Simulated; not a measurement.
# Fe6Ge6Mg, a composed functional: a self-consistent calculation at fixed positions

Program: an electronic-structure code (development build), plane waves with its own PAW datasets. The cell is strained, with displaced atoms. It was generated, and needn't be a real material.

## Input

Lengths are in Å, energies in eV and positions fractional. Keys for the starting density, mixing and convergence are left out.

```yaml
crystal:
  lattice:
    - [2.615698, 4.555927, 0.106353]
    - [-2.51674, 4.498794, 0.059304]
    - [0.074701, 0.151854, 8.00098]
  atoms:
    - { symbol: Fe, position: [0.525472, 0.496931, 0.235772] }
    - { symbol: Fe, position: [0.487723, 0.99548, 0.251616] }
    - { symbol: Fe, position: [0.99672, 0.508836, 0.258079] }
    - { symbol: Fe, position: [0.020178, 0.531587, 0.724238] }
    - { symbol: Fe, position: [0.495749, 0.004101, 0.76954] }
    - { symbol: Fe, position: [0.503844, 0.484775, 0.73937] }
    - { symbol: Ge, position: [0.365903, 0.329495, 0.988438] }
    - { symbol: Ge, position: [0.671686, 0.687665, 0.99673] }
    - { symbol: Mg, position: [0.006803, 0.001027, 0.014369] }
    - { symbol: Ge, position: [0.947784, 0.051226, 0.358221] }
    - { symbol: Ge, position: [0.006451, 0.980476, 0.667615] }
    - { symbol: Ge, position: [0.341572, 0.354733, 0.516236] }
    - { symbol: Ge, position: [0.660288, 0.69986, 0.520763] }
kpoints:
  mp_grid: { grid: [4, 4, 3], shift: [0.0, 0.5, 0.0] }
magnetization:
  spin_polarized: false
scf:
  occupations: { method: fermi_dirac }
  lower_state_search: "off"
hamiltonian:
  pseudopotentials: { kind: paw }
  xc: { exchange: pbe, correlation: pbe }
basis:
  ecutwfc: 420
```

## Result

- Free energy: -54575.6588 eV per cell, -4198.1276 eV per atom (its zero depends on the PAW datasets)
- Energy extrapolated to zero smearing: -54575.3253 eV per cell
- Valence electrons: 190
- k-points at the start of the run: 24
- Spin: not polarised

Electrons near each atom are the smooth valence density's integral over a sphere (radii in Å: Fe 1.40, Ge 1.40, Mg 1.40). The spheres may overlap, only waves up to 11 Å⁻¹ are summed, and the values aren't ionic charges.

| Atom | Electrons |
|---|---|
| Fe 1 | 15.89 |
| Fe 2 | 15.87 |
| Fe 3 | 15.81 |
| Fe 4 | 16.22 |
| Fe 5 | 16.15 |
| Fe 6 | 16.16 |
| Ge 7 | 13.26 |
| Ge 8 | 13.25 |
| Mg 9 | 8.87 |
| Ge 10 | 13.01 |
| Ge 11 | 13.11 |
| Ge 12 | 13.34 |
| Ge 13 | 13.22 |

Long-wave Fourier components of the smooth valence density, as the integral over the cell of the density times exp(-iG·r), in electrons:

| h k l | d, Å | Re | Im |
|---|---|---|---|
| 0 0 1 | 7.996 | -6.49 | 4.38 |
| 1 1 0 | 4.524 | -17.8 | 7.06 |
| 1 0 0 | 4.505 | -22.1 | 4.19 |
| 0 1 0 | 4.423 | -16.8 | 2.00 |
| 1 1 1 | 4.002 | -12.4 | -2.42 |
| 0 0 2 | 3.998 | -33.9 | -6.72 |
| 1 0 1 | 3.983 | -3.23 | -2.16 |
| 1 1 -1 | 3.877 | 5.96 | -1.37 |
| 0 1 1 | 3.874 | -3.58 | -0.78 |
| 1 0 -1 | 3.869 | -15.6 | 1.18 |
| 0 1 -1 | 3.866 | 4.36 | 0.49 |
| 1 1 2 | 3.052 | 3.81 | -2.33 |
| 1 0 2 | 3.042 | -0.37 | -0.55 |
| 0 1 2 | 2.970 | 11.4 | 10.1 |

This state isn't known to be the ground state. Spin polarisation was switched off, and a magnetic state may lie much lower.
